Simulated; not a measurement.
# Cl8Th2, PBE: a self-consistent calculation at fixed positions

Program: an electronic-structure code (development build), plane waves with its own PAW datasets. The cell is strained, with displaced atoms. It was generated, and needn't be a real material.

## Input

Lengths are in Å, energies in eV and positions fractional. Keys for the starting density, mixing and convergence are left out.

```yaml
crystal:
  lattice:
    - [-4.239237, 4.290521, 3.794247]
    - [4.125734, -4.215013, 3.579384]
    - [4.371418, 4.347193, -3.708412]
  atoms:
    - { symbol: Cl, position: [0.360021, 0.808375, 0.555376] }
    - { symbol: Cl, position: [0.802342, 0.759303, 0.444191] }
    - { symbol: Cl, position: [0.753801, 0.830485, 0.960008] }
    - { symbol: Cl, position: [0.850682, 0.345718, 0.077765] }
    - { symbol: Cl, position: [0.618807, 0.196397, 0.427711] }
    - { symbol: Cl, position: [0.200106, 0.609413, 0.896939] }
    - { symbol: Cl, position: [0.286455, 0.179489, 0.002876] }
    - { symbol: Cl, position: [0.174282, 0.211454, 0.504343] }
    - { symbol: Th, position: [0.893812, 0.152937, 0.732818] }
    - { symbol: Th, position: [0.108269, 0.857232, 0.256974] }
kpoints:
  mp_grid: { grid: [3, 4, 3], shift: [0.0, 0.0, 0.0] }
magnetization:
  spin_polarized: false
scf:
  occupations: { method: fermi_dirac }
  lower_state_search: "off"
hamiltonian:
  pseudopotentials: { kind: paw }
  xc: pbe
basis:
  ecutwfc: 420
```

## Result

- Free energy: -35123.2289 eV per cell, -3512.3229 eV per atom (its zero depends on the PAW datasets)
- Energy extrapolated to zero smearing: -35123.2289 eV per cell
- Valence electrons: 80
- k-points at the start of the run: 19
- Spin: not polarised

Electrons near each atom are the smooth valence density's integral over a sphere (radii in Å: Cl 1.28, Th 1.40). The spheres may overlap, only waves up to 11 Å⁻¹ are summed, and the values aren't ionic charges.

| Atom | Electrons |
|---|---|
| Cl 1 | 6.28 |
| Cl 2 | 6.32 |
| Cl 3 | 6.24 |
| Cl 4 | 6.29 |
| Cl 5 | 6.26 |
| Cl 6 | 6.29 |
| Cl 7 | 6.20 |
| Cl 8 | 6.43 |
| Th 9 | 8.56 |
| Th 10 | 8.63 |

Long-wave Fourier components of the smooth valence density, as its integral over the cell times exp(-iG·r), in electrons:

| h k l | d, Å | Re | Im |
|---|---|---|---|
| 0 0 1 | 6.151 | -1.96 | -0.32 |
| 1 -1 0 | 5.961 | -0.88 | 1.28 |
| 1 0 0 | 5.664 | 13.4 | -1.02 |
| 1 0 -1 | 5.653 | 6.15 | 0.36 |
| 0 1 -1 | 5.548 | -12.3 | -0.07 |
| 0 1 0 | 5.482 | 12.9 | -1.48 |
| 1 -1 1 | 4.317 | -17.4 | 1.07 |
| 1 -1 -1 | 4.245 | 16.5 | 2.52 |
| 1 1 -1 | 3.685 | -4.36 | 1.73 |
| 1 0 1 | 3.452 | 4.51 | -0.19 |
| 1 0 -2 | 3.445 | -6.11 | 0.23 |
| 0 1 -2 | 3.439 | 4.63 | -1.68 |
| 2 -1 0 | 3.423 | -0.28 | 3.19 |
| 2 -1 -1 | 3.402 | -5.47 | -0.03 |

This state isn't known to be the ground state.
